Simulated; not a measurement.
# Te4Cu6O12Br4Se, a composed functional: a self-consistent calculation at fixed positions

Program: an electronic-structure code (development build), plane waves with its own PAW datasets. The cell is a crystal's, with a point defect. It was generated, and needn't be a real material.

## Input

Lengths are in Å, energies in eV and positions fractional. Keys for the starting density, mixing and convergence are left out.

```yaml
crystal:
  lattice:
    - [-8.25836, 0.011462, -0.03238]
    - [-1.371746, -9.595685, 4.462156]
    - [-1.389298, 3.21616, 4.493932]
  atoms:
    - { symbol: Te, position: [0.758661, 0.326716, 0.978716], spin: 0.6 }
    - { symbol: Te, position: [0.767829, 0.82103, 0.465637], spin: 0.6 }
    - { symbol: Te, position: [0.255006, 0.167704, 0.515786], spin: 0.6 }
    - { symbol: Te, position: [0.267718, 0.670033, 0.006678], spin: 0.6 }
    - { symbol: Cu, position: [0.657935, 0.047054, 0.118517], spin: 1.0 }
    - { symbol: Cu, position: [0.612327, 0.578597, 0.678292], spin: -1.0 }
    - { symbol: Cu, position: [0.321141, 0.448411, 0.370606], spin: 1.0 }
    - { symbol: Cu, position: [0.354794, 0.941548, 0.849786], spin: -1.0 }
    - { symbol: O, position: [0.592628, 0.193723, 0.999393], spin: 0.6 }
    - { symbol: O, position: [0.627981, 0.699411, 0.455517], spin: 0.6 }
    - { symbol: O, position: [0.372633, 0.112973, 0.709609], spin: 0.6 }
    - { symbol: O, position: [0.36959, 0.610389, 0.201753], spin: 0.6 }
    - { symbol: O, position: [0.40525, 0.288372, 0.508296], spin: 0.6 }
    - { symbol: O, position: [0.353862, 0.813329, 0.029324], spin: 0.6 }
    - { symbol: O, position: [0.644502, 0.400329, 0.779556], spin: 0.6 }
    - { symbol: O, position: [0.633923, 0.908666, 0.304178], spin: 0.6 }
    - { symbol: Cu, position: [0.49666, 0.241014, 0.760118], spin: 1.0 }
    - { symbol: Cu, position: [0.505485, 0.769038, 0.255379], spin: -1.0 }
    - { symbol: O, position: [0.365353, 0.066631, 0.197825], spin: 0.6 }
    - { symbol: O, position: [0.376294, 0.57914, 0.668783], spin: 0.6 }
    - { symbol: O, position: [0.646209, 0.414064, 0.297276], spin: 0.6 }
    - { symbol: O, position: [0.612466, 0.919408, 0.801512], spin: 0.6 }
    - { symbol: Br, position: [0.872156, 0.118843, 0.286137], spin: 0.6 }
    - { symbol: Br, position: [0.884799, 0.615084, 0.754839], spin: 0.6 }
    - { symbol: Br, position: [0.139049, 0.400552, 0.155199], spin: 0.6 }
    - { symbol: Br, position: [0.164167, 0.898397, 0.684598], spin: 0.6 }
    - { symbol: Se, position: [0.964632, 0.110838, 0.884788], spin: 0.6 }
kpoints:
  mp_grid: { grid: [3, 2, 4], shift: [0.0, 0.0, 0.0] }
magnetization:
  spin_polarized: true
scf:
  occupations: { method: fermi_dirac }
  lower_state_search: "off"
hamiltonian:
  pseudopotentials: { kind: paw }
  xc:
    exchange: { pbe: { weight: 1.0, kappa: 0.638, mu: 0.2316 } }
    correlation: pbe
basis:
  ecutwfc: 420
```

## Result

- Free energy: -91113.3540 eV per cell, -3374.5687 eV per atom (its zero depends on the PAW datasets)
- Valence electrons: 294
- Spin: collinear

Electrons near each atom are the smooth valence density's integral over a sphere (radii in Å: Te 1.40, Cu 1.40, O 0.95, Br 1.40, Se 1.40). The spheres may overlap, only waves up to 11 Å⁻¹ are summed, and the values aren't ionic charges. The spin moments are the program's own, from other spheres that don't overlap.

| Atom | Electrons | Spin moment, μB |
|---|---|---|
| Te 1 | 14.70 | 0.00 |
| Te 2 | 14.65 | 0.00 |
| Te 3 | 15.01 | 0.00 |
| Te 4 | 15.43 | 0.00 |
| Cu 5 | 18.88 | 0.20 |
| Cu 6 | 18.69 | -0.25 |
| Cu 7 | 18.45 | -0.12 |
| Cu 8 | 19.18 | -0.20 |
| O 9 | 5.69 | 0.04 |
| O 10 | 5.79 | 0.01 |
| O 11 | 5.88 | 0.00 |
| O 12 | 5.87 | 0.00 |
| O 13 | 5.73 | 0.01 |
| O 14 | 5.88 | -0.02 |
| O 15 | 5.69 | 0.00 |
| O 16 | 5.77 | 0.05 |
| Cu 17 | 19.34 | 0.19 |
| Cu 18 | 18.83 | 0.23 |
| O 19 | 5.62 | 0.01 |
| O 20 | 5.65 | -0.04 |
| O 21 | 5.59 | 0.01 |
| O 22 | 5.57 | 0.00 |
| Br 23 | 6.24 | 0.01 |
| Br 24 | 6.06 | -0.02 |
| Br 25 | 6.15 | -0.01 |
| Br 26 | 6.34 | -0.01 |
| Se 27 | 15.19 | 0.01 |

Long-wave Fourier components of the smooth valence density, as its integral over the cell times exp(-iG·r), in electrons:

| h k l | d, Å | Re | Im |
|---|---|---|---|
| 0 1 0 | 10.406 | 17.0 | -5.84 |
| 1 0 0 | 7.900 | -96.4 | -1.80 |
| 1 1 0 | 6.872 | 6.98 | -7.49 |
| 1 -1 0 | 5.838 | 3.93 | 18.1 |
| 0 0 1 | 5.436 | 13.4 | 12.3 |
| 0 1 -1 | 5.228 | 8.34 | -14.4 |
| 0 2 0 | 5.203 | -4.87 | -15.2 |
| 1 0 1 | 5.162 | 8.09 | 8.32 |
| 1 -1 1 | 4.748 | -13.9 | 16.0 |
| 1 2 0 | 4.725 | 1.80 | -14.2 |
| 1 1 1 | 4.509 | 62.7 | 5.33 |
| 0 1 1 | 4.491 | 46.7 | -5.61 |
| 0 2 -1 | 4.160 | -12.9 | -9.15 |
| 1 1 -1 | 4.053 | 18.5 | -17.9 |

This state isn't known to be the ground state.
